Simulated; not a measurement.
# Sb3Cd2Ag2Ni2Mn, PBE: a self-consistent calculation at fixed positions

Program: an electronic-structure code (development build), plane waves with its own PAW datasets. The cell is a stack of two films. It was generated, and needn't be a real material.

## Input

Lengths are in Å, energies in eV and positions fractional. Keys for the starting density, mixing and convergence are left out.

```yaml
crystal:
  lattice:
    - [6.102232, -0.006746, -0.065802]
    - [-0.00477, 4.333545, -0.004371]
    - [-0.0773, -0.007261, 6.861519]
  atoms:
    - { symbol: Sb, position: [0.542924, 0.462739, 0.165893] }
    - { symbol: Sb, position: [0.042394, 0.965876, 0.486033] }
    - { symbol: Cd, position: [0.024323, 0.415747, 0.166471] }
    - { symbol: Cd, position: [0.555655, 0.940291, 0.501885] }
    - { symbol: Ag, position: [0.78813, 0.925009, 0.155795] }
    - { symbol: Ag, position: [0.286538, 0.437697, 0.466828] }
    - { symbol: Ni, position: [0.625239, 0.959778, 0.862378] }
    - { symbol: Ni, position: [0.104893, 0.971907, 0.869565] }
    - { symbol: Mn, position: [0.367253, 0.46521, 0.857797] }
    - { symbol: Sb, position: [0.857041, 0.479926, 0.857379] }
kpoints:
  mp_grid: { grid: [3, 4, 3], shift: [0.0, 0.5, 0.5] }
magnetization:
  spin_polarized: false
scf:
  occupations: { method: fermi_dirac }
  lower_state_search: "off"
hamiltonian:
  pseudopotentials: { kind: paw }
  xc: pbe
basis:
  ecutwfc: 420
```

## Result

- Free energy: -66714.3386 eV per cell, -6671.4339 eV per atom (its zero depends on the PAW datasets)
- Energy extrapolated to zero smearing: -66714.1696 eV per cell
- Valence electrons: 174
- k-points at the start of the run: 18
- Spin: not polarised

Electrons near each atom are the smooth valence density's integral over a sphere (radii in Å: Sb 1.40, Cd 1.40, Ag 1.40, Ni 1.38, Mn 1.40). The spheres may overlap, only waves up to 11 Å⁻¹ are summed, and the values aren't ionic charges.

| Atom | Electrons |
|---|---|
| Sb 1 | 13.45 |
| Sb 2 | 13.26 |
| Cd 3 | 19.23 |
| Cd 4 | 18.87 |
| Ag 5 | 18.66 |
| Ag 6 | 18.45 |
| Ni 7 | 17.89 |
| Ni 8 | 17.53 |
| Mn 9 | 14.48 |
| Sb 10 | 13.44 |

Long-wave Fourier components of the smooth valence density, as its integral over the cell times exp(-iG·r), in electrons:

| h k l | d, Å | Re | Im |
|---|---|---|---|
| 0 0 1 | 6.860 | 16.6 | 0.22 |
| 1 0 0 | 6.101 | 1.29 | 4.95 |
| 1 0 -1 | 4.610 | 4.61 | 30.0 |
| 1 0 1 | 4.510 | 21.3 | 13.0 |
| 0 1 0 | 4.333 | 7.85 | 1.20 |
| 0 1 -1 | 3.667 | -3.77 | -18.2 |
| 0 1 1 | 3.660 | -15.8 | 14.2 |
| 1 -1 0 | 3.537 | 16.9 | 33.0 |
| 1 1 0 | 3.529 | -13.2 | 22.7 |
| 0 0 2 | 3.430 | 11.8 | 22.2 |
| 1 -1 -1 | 3.158 | -10.8 | -3.06 |
| 1 1 -1 | 3.157 | -2.44 | -11.8 |
| 1 -1 1 | 3.130 | 13.6 | -11.0 |
| 1 1 1 | 3.120 | 10.9 | -0.81 |

This state isn't known to be the ground state.
